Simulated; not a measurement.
# Ta5As4, r2SCAN: a self-consistent calculation at fixed positions

Program: an electronic-structure code (development build), plane waves with its own PAW datasets. The cell is strained, with displaced atoms. It was generated, and needn't be a real material.

## Input

Lengths are in Å, energies in eV and positions fractional. Keys for the starting density, mixing and convergence are left out.

```yaml
crystal:
  lattice:
    - [0.027154, 0.000991, 3.443056]
    - [4.878403, -4.804944, 1.758898]
    - [4.857302, 4.810997, -1.681326]
  atoms:
    - { symbol: Ta, position: [0.998609, 0.009113, 0.999173] }
    - { symbol: As, position: [0.258233, 0.763426, 0.324633] }
    - { symbol: As, position: [0.066452, 0.669238, 0.776987] }
    - { symbol: As, position: [0.711324, 0.236122, 0.672883] }
    - { symbol: As, position: [0.95578, 0.34292, 0.217393] }
    - { symbol: Ta, position: [0.366331, 0.938506, 0.672424] }
    - { symbol: Ta, position: [0.306854, 0.322332, 0.933321] }
    - { symbol: Ta, position: [0.65919, 0.058036, 0.326433] }
    - { symbol: Ta, position: [0.701571, 0.658266, 0.065696] }
kpoints:
  mp_grid: { grid: [6, 3, 3], shift: [0.5, 0.0, 0.0] }
magnetization:
  spin_polarized: false
scf:
  occupations: { method: fermi_dirac, width: 0.0562 }
  lower_state_search: "off"
hamiltonian:
  pseudopotentials: { kind: paw }
  xc: r2scan
basis:
  ecutwfc: 500
```

## Result

- Free energy: -69184.5723 eV per cell, -7687.1747 eV per atom (its zero depends on the PAW datasets)
- Energy extrapolated to zero smearing: -69184.5607 eV per cell
- Valence electrons: 125
- k-points at the start of the run: 27
- Spin: not polarised

Electrons near each atom are the smooth valence density's integral over a sphere (radii in Å: Ta 1.40, As 1.40). The spheres may overlap, only waves up to 11 Å⁻¹ are summed, and the values aren't ionic charges.

| Atom | Electrons |
|---|---|
| Ta 1 | 11.53 |
| As 2 | 14.50 |
| As 3 | 14.51 |
| As 4 | 14.52 |
| As 5 | 14.60 |
| Ta 6 | 11.36 |
| Ta 7 | 11.56 |
| Ta 8 | 11.33 |
| Ta 9 | 11.50 |

Long-wave Fourier components of the smooth valence density, as its integral over the cell times exp(-iG·r), in electrons:

| h k l | d, Å | Re | Im |
|---|---|---|---|
| 0 0 1 | 6.846 | 13.9 | 0.08 |
| 0 1 0 | 6.837 | 9.17 | -0.56 |
| 0 1 1 | 4.867 | -9.17 | -0.19 |
| 0 1 -1 | 4.809 | -12.5 | -2.46 |
| 0 0 2 | 3.423 | -23.5 | -0.85 |
| 0 2 0 | 3.419 | -20.5 | -0.89 |
| 1 1 0 | 3.262 | 10.1 | 2.05 |
| 1 0 0 | 3.242 | 10.6 | -0.80 |
| 1 1 -1 | 3.241 | 6.74 | -2.65 |
| 1 0 -1 | 3.230 | 7.85 | 2.86 |
| 0 1 2 | 3.076 | -6.23 | -0.42 |
| 0 2 1 | 3.074 | 11.5 | -3.30 |
| 0 1 -2 | 3.046 | 14.3 | -2.70 |
| 0 2 -1 | 3.044 | -4.72 | 0.88 |

This state isn't known to be the ground state.
